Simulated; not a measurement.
# O4Ta4N4, a composed functional: a self-consistent calculation at fixed positions

Program: an electronic-structure code (development build), plane waves with its own PAW datasets. The cell matches entry 1528855 of the Crystallography Open Database, at 1.014 times its volume per atom.

## Input

Lengths are in Å, energies in eV and positions fractional. Keys for the starting density, mixing and convergence are left out.

```yaml
crystal:
  lattice:
    - [0.0, 3.908932, 0.0]
    - [6.523192, -1.954466, 0.0]
    - [2.021958, 0.0, -6.446931]
  atoms:
    - { symbol: O, position: [0.1347, 0.2694, 0.7891] }
    - { symbol: O, position: [0.8653, 0.7306, 0.2109] }
    - { symbol: O, position: [0.3586, 0.7172, 0.5069] }
    - { symbol: O, position: [0.6414, 0.2828, 0.4931] }
    - { symbol: Ta, position: [0.6024, 0.2048, 0.7937] }
    - { symbol: Ta, position: [0.3976, 0.7952, 0.2063] }
    - { symbol: Ta, position: [0.311, 0.622, 0.8058] }
    - { symbol: Ta, position: [0.689, 0.378, 0.1942] }
    - { symbol: "N", position: [0.7586, 0.5172, 0.8525] }
    - { symbol: "N", position: [0.2414, 0.4828, 0.1475] }
    - { symbol: "N", position: [0.4458, 0.8916, 0.8628] }
    - { symbol: "N", position: [0.5542, 0.1084, 0.1372] }
kpoints:
  mp_grid: { grid: [5, 3, 3], shift: [0.0, 0.0, 0.0] }
magnetization:
  spin_polarized: false
scf:
  occupations: { method: fermi_dirac }
  lower_state_search: "off"
hamiltonian:
  pseudopotentials: { kind: paw }
  xc: { exchange: rpw86, correlation: pbe }
basis:
  ecutwfc: 420
```

## Result

- Free energy: -43879.2397 eV per cell, -3656.6033 eV per atom (its zero depends on the PAW datasets)
- Energy extrapolated to zero smearing: -43879.2397 eV per cell
- Valence electrons: 96
- k-points at the start of the run: 23
- Spin: not polarised

Electrons near each atom are the smooth valence density's integral over a sphere (radii in Å: O 0.95, Ta 1.40, N 1.02). The spheres may overlap, only waves up to 11 Å⁻¹ are summed, and the values aren't ionic charges.

| Atom | Electrons |
|---|---|
| O 1 | 5.81 |
| O 2 | 5.81 |
| O 3 | 5.79 |
| O 4 | 5.79 |
| Ta 5 | 11.70 |
| Ta 6 | 11.70 |
| Ta 7 | 11.72 |
| Ta 8 | 11.72 |
| N 9 | 5.13 |
| N 10 | 5.13 |
| N 11 | 5.15 |
| N 12 | 5.15 |

Long-wave Fourier components of the smooth valence density, as its integral over the cell times exp(-iG·r), in electrons:

| h k l | d, Å | Re | Im |
|---|---|---|---|
| 0 0 1 | 6.447 | 16.3 | 0.00 |
| 0 1 0 | 6.224 | -15.0 | 0.00 |
| 0 1 1 | 5.348 | 8.08 | 0.00 |
| 0 1 -1 | 3.929 | -10.9 | 0.00 |
| 1 0 0 | 3.729 | -25.4 | 0.00 |
| 1 -1 0 | 3.729 | -25.4 | 0.00 |
| 1 0 1 | 3.361 | 5.55 | 0.00 |
| 1 -1 -1 | 3.361 | 5.55 | 0.00 |
| 0 1 2 | 3.293 | 5.13 | 0.00 |
| 0 0 2 | 3.224 | -24.3 | 0.00 |
| 0 2 1 | 3.203 | 22.4 | 0.00 |
| 0 2 0 | 3.112 | -19.5 | 0.00 |
| 1 0 -1 | 3.110 | -8.51 | 0.00 |
| 1 -1 1 | 3.110 | -8.51 | 0.00 |

This state isn't known to be the ground state.
